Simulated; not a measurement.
# CN2H4, B3LYP: a self-consistent calculation at fixed positions

Program: an electronic-structure code (development build), plane waves with its own PAW datasets. The system is an isolated atom, molecule or cluster in a periodic box.

## Input

Lengths are in Å, energies in eV and positions fractional. Keys for the starting density, mixing and convergence are left out.

```yaml
crystal:
  lattice:
    - [11.609607, 0.0, 0.0]
    - [0.0, 11.802279, 0.0]
    - [0.0, 0.0, 10.811295]
  atoms:
    - { symbol: C, position: [0.529385875, 0.427767428, 0.497031621] }
    - { symbol: "N", position: [0.547214861, 0.554044808, 0.454780868] }
    - { symbol: "N", position: [0.473026433, 0.614342462, 0.424679326] }
    - { symbol: H, position: [0.477165737, 0.39067568, 0.422460845] }
    - { symbol: H, position: [0.498231295, 0.423299994, 0.578992353] }
    - { symbol: H, position: [0.607942111, 0.385657538, 0.490943679] }
    - { symbol: H, position: [0.392057889, 0.57878066, 0.421007647] }
kpoints:
  mp_grid: { grid: [1, 1, 1], shift: [0, 0, 0] }
magnetization:
  spin_polarized: false
scf:
  occupations: { method: methfessel_paxton, width: 0.1761 }
hamiltonian:
  pseudopotentials: { kind: paw }
  xc: b3lyp
basis:
  ecutwfc: 420
```

## Result

- Free energy: -1085.6888 eV per cell, -155.0984 eV per atom (its zero depends on the PAW datasets)
- Valence electrons: 18
- k-points at the start of the run: 1
- Spin: not polarised

Electrons near each atom are the smooth valence density's integral over a sphere (radii in Å: C 1.06, N 1.02, H 0.66). The spheres may overlap, only waves up to 11 Å⁻¹ are summed, and the values aren't ionic charges.

| Atom | Electrons |
|---|---|
| C 1 | 4.72 |
| N 2 | 5.63 |
| N 3 | 5.72 |
| H 4 | 0.87 |
| H 5 | 1.06 |
| H 6 | 0.95 |
| H 7 | 0.96 |

Long-wave Fourier components of the smooth valence density, as its integral over the cell times exp(-iG·r), in electrons:

| h k l | d, Å | Re | Im |
|---|---|---|---|
| 0 1 0 | 11.802 | -14.8 | 2.08 |
| 1 0 0 | 11.610 | -16.7 | 1.28 |
| 0 0 1 | 10.811 | -16.3 | -4.19 |
| 1 1 0 | 8.277 | 14.5 | -3.22 |
| 1 -1 0 | 8.277 | 12.9 | 0.72 |
| 0 1 1 | 7.972 | 15.5 | 1.64 |
| 0 1 -1 | 7.972 | 11.5 | -4.94 |
| 1 0 1 | 7.912 | 14.9 | 2.53 |
| 1 0 -1 | 7.912 | 15.3 | -5.21 |
| 1 1 1 | 6.572 | -15.0 | -0.39 |
| 1 1 -1 | 6.572 | -11.5 | 6.08 |
| 1 -1 1 | 6.572 | -9.72 | -3.11 |
| 1 -1 -1 | 6.572 | -13.7 | 2.53 |
| 0 2 0 | 5.901 | 7.30 | -2.88 |

This state isn't known to be the ground state.
